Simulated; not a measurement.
# Cs2Er2Cd2Sb6, r2SCAN: a self-consistent calculation at fixed positions

Program: an electronic-structure code (development build), plane waves with its own PAW datasets. The cell is a known structure type with other elements put in, at an estimated volume. It was generated, and needn't be a real material.

## Input

Lengths are in Å, energies in eV and positions fractional. Keys for the starting density, mixing and convergence are left out.

```yaml
crystal:
  lattice:
    - [4.292862, 0.0, 0.0]
    - [2.146431, -8.063213, 0.0]
    - [0.0, 0.0, -11.255481]
  atoms:
    - { symbol: Cs, position: [0.24779, 0.50442, 0.75] }
    - { symbol: Cs, position: [0.75221, 0.49558, 0.25] }
    - { symbol: Er, position: [0.5, 0.0, 0.5] }
    - { symbol: Er, position: [0.5, 0.0, 0.0] }
    - { symbol: Cd, position: [0.04068, 0.91864, 0.25] }
    - { symbol: Cd, position: [0.95932, 0.08136, 0.75] }
    - { symbol: Sb, position: [0.12335, 0.7533, 0.45478] }
    - { symbol: Sb, position: [0.87665, 0.2467, 0.95478] }
    - { symbol: Sb, position: [0.87665, 0.2467, 0.54522] }
    - { symbol: Sb, position: [0.12335, 0.7533, 0.04522] }
    - { symbol: Sb, position: [0.43613, 0.12774, 0.25] }
    - { symbol: Sb, position: [0.56387, 0.87226, 0.75] }
kpoints:
  mp_grid: { grid: [4, 3, 2], shift: [0.5, 0.5, 0.5] }
magnetization:
  spin_polarized: false
scf:
  occupations: { method: methfessel_paxton, width: 0.0258 }
hamiltonian:
  pseudopotentials: { kind: paw }
  xc: r2scan
basis:
  ecutwfc: 500
```

## Result

- Free energy: -91099.5845 eV per cell, -7591.6320 eV per atom (its zero depends on the PAW datasets)
- Energy extrapolated to zero smearing: -91099.5845 eV per cell
- Valence electrons: 192
- k-points at the start of the run: 6
- Spin: not polarised

Electrons near each atom are the smooth valence density's integral over a sphere (radii in Å: Cs 1.40, Er 1.40, Cd 1.40, Sb 1.40). The spheres may overlap, only waves up to 11 Å⁻¹ are summed, and the values aren't ionic charges.

| Atom | Electrons |
|---|---|
| Cs 1 | 6.71 |
| Cs 2 | 6.71 |
| Er 3 | 20.07 |
| Er 4 | 20.07 |
| Cd 5 | 18.98 |
| Cd 6 | 18.98 |
| Sb 7 | 13.17 |
| Sb 8 | 13.17 |
| Sb 9 | 13.17 |
| Sb 10 | 13.17 |
| Sb 11 | 13.22 |
| Sb 12 | 13.22 |

Long-wave Fourier components of the smooth valence density, as its integral over the cell times exp(-iG·r), in electrons:

| h k l | d, Å | Re | Im |
|---|---|---|---|
| 0 1 0 | 8.063 | 78.8 | 0.00 |
| 0 1 1 | 6.555 | 13.2 | 0.00 |
| 0 1 -1 | 6.555 | -13.2 | 0.00 |
| 0 0 2 | 5.628 | 7.85 | 0.00 |
| 0 1 2 | 4.615 | 2.16 | 0.00 |
| 0 1 -2 | 4.615 | 2.16 | 0.00 |
| 1 0 0 | 4.148 | 7.95 | 0.00 |
| 1 1 0 | 4.148 | 7.95 | 0.00 |
| 0 2 0 | 4.032 | 15.3 | 0.00 |
| 1 0 1 | 3.892 | -15.6 | 0.00 |
| 1 0 -1 | 3.892 | 15.6 | 0.00 |
| 1 1 1 | 3.892 | 15.6 | 0.00 |
| 1 1 -1 | 3.892 | -15.6 | 0.00 |
| 0 2 1 | 3.796 | 6.03 | 0.00 |

This state isn't known to be the ground state.
